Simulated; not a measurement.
# Cl2O7Cu4As2, r2SCAN: a self-consistent calculation at fixed positions

Program: an electronic-structure code (development build), plane waves with its own PAW datasets. The cell is a crystal's, with a point defect. It was generated, and needn't be a real material.

## Input

Lengths are in Å, energies in eV and positions fractional. Keys for the starting density, mixing and convergence are left out.

```yaml
crystal:
  lattice:
    - [7.032353, -0.063038, -0.072464]
    - [-0.060398, 6.712646, 0.074179]
    - [-0.150444, 0.056363, 4.993192]
  atoms:
    - { symbol: Cl, position: [0.255784, 0.238955, 0.87493] }
    - { symbol: Cl, position: [0.746914, 0.761016, 0.193906] }
    - { symbol: O, position: [0.19592, 0.562034, 0.296985] }
    - { symbol: O, position: [0.784823, 0.057182, 0.727232] }
    - { symbol: O, position: [0.177194, 0.967257, 0.281467] }
    - { symbol: Cu, position: [0.990047, 0.992653, 0.989137] }
    - { symbol: Cu, position: [0.028864, 0.472843, 0.033596] }
    - { symbol: O, position: [0.456337, 0.773377, 0.654429] }
    - { symbol: O, position: [0.548156, 0.25533, 0.334889] }
    - { symbol: O, position: [0.067601, 0.769438, 0.783352] }
    - { symbol: O, position: [0.949603, 0.263437, 0.273752] }
    - { symbol: Cu, position: [0.274474, 0.259923, 0.371427] }
    - { symbol: Cu, position: [0.739968, 0.76345, 0.657641] }
    - { symbol: As, position: [0.255633, 0.725073, 0.485322] }
    - { symbol: As, position: [0.754463, 0.261438, 0.460979] }
kpoints:
  mp_grid: { grid: [3, 3, 4], shift: [0.5, 0.5, 0.0] }
magnetization:
  spin_polarized: false
scf:
  occupations: { method: fermi_dirac }
  lower_state_search: "off"
hamiltonian:
  pseudopotentials: { kind: paw }
  xc: r2scan
total_charge: -1
basis:
  ecutwfc: 500
```

## Result

- Free energy: -42385.2719 eV per cell, -2825.6848 eV per atom (its zero depends on the PAW datasets)
- Energy extrapolated to zero smearing: -42385.1299 eV per cell
- Valence electrons: 163
- k-points at the start of the run: 19
- Spin: not polarised

Electrons near each atom are the smooth valence density's integral over a sphere (radii in Å: Cl 1.28, O 0.95, Cu 1.40, As 1.40). The spheres may overlap, only waves up to 11 Å⁻¹ are summed, and the values aren't ionic charges.

| Atom | Electrons |
|---|---|
| Cl 1 | 6.31 |
| Cl 2 | 6.28 |
| O 3 | 6.12 |
| O 4 | 5.67 |
| O 5 | 5.65 |
| Cu 6 | 18.86 |
| Cu 7 | 18.87 |
| O 8 | 5.79 |
| O 9 | 5.93 |
| O 10 | 5.58 |
| O 11 | 5.80 |
| Cu 12 | 18.55 |
| Cu 13 | 18.48 |
| As 14 | 16.46 |
| As 15 | 16.02 |

Long-wave Fourier components of the smooth valence density, as its integral over the cell times exp(-iG·r), in electrons:

| h k l | d, Å | Re | Im |
|---|---|---|---|
| 1 0 0 | 7.026 | 36.4 | -7.29 |
| 0 1 0 | 6.711 | 5.05 | -1.11 |
| 0 0 1 | 4.990 | -15.1 | -11.2 |
| 1 -1 0 | 4.895 | 10.4 | 12.3 |
| 1 1 0 | 4.812 | -6.67 | 11.0 |
| 1 0 -1 | 4.148 | 62.4 | 3.94 |
| 0 1 1 | 4.047 | -30.6 | 12.3 |
| 1 0 1 | 3.994 | 13.9 | -4.50 |
| 0 1 -1 | 3.963 | 36.2 | -13.1 |
| 1 -1 -1 | 3.574 | 16.0 | -8.52 |
| 2 0 0 | 3.513 | -26.0 | -5.20 |
| 1 1 -1 | 3.485 | -6.44 | 0.18 |
| 1 1 1 | 3.444 | -9.75 | -0.39 |
| 1 -1 1 | 3.420 | 3.91 | 10.3 |

This state isn't known to be the ground state.
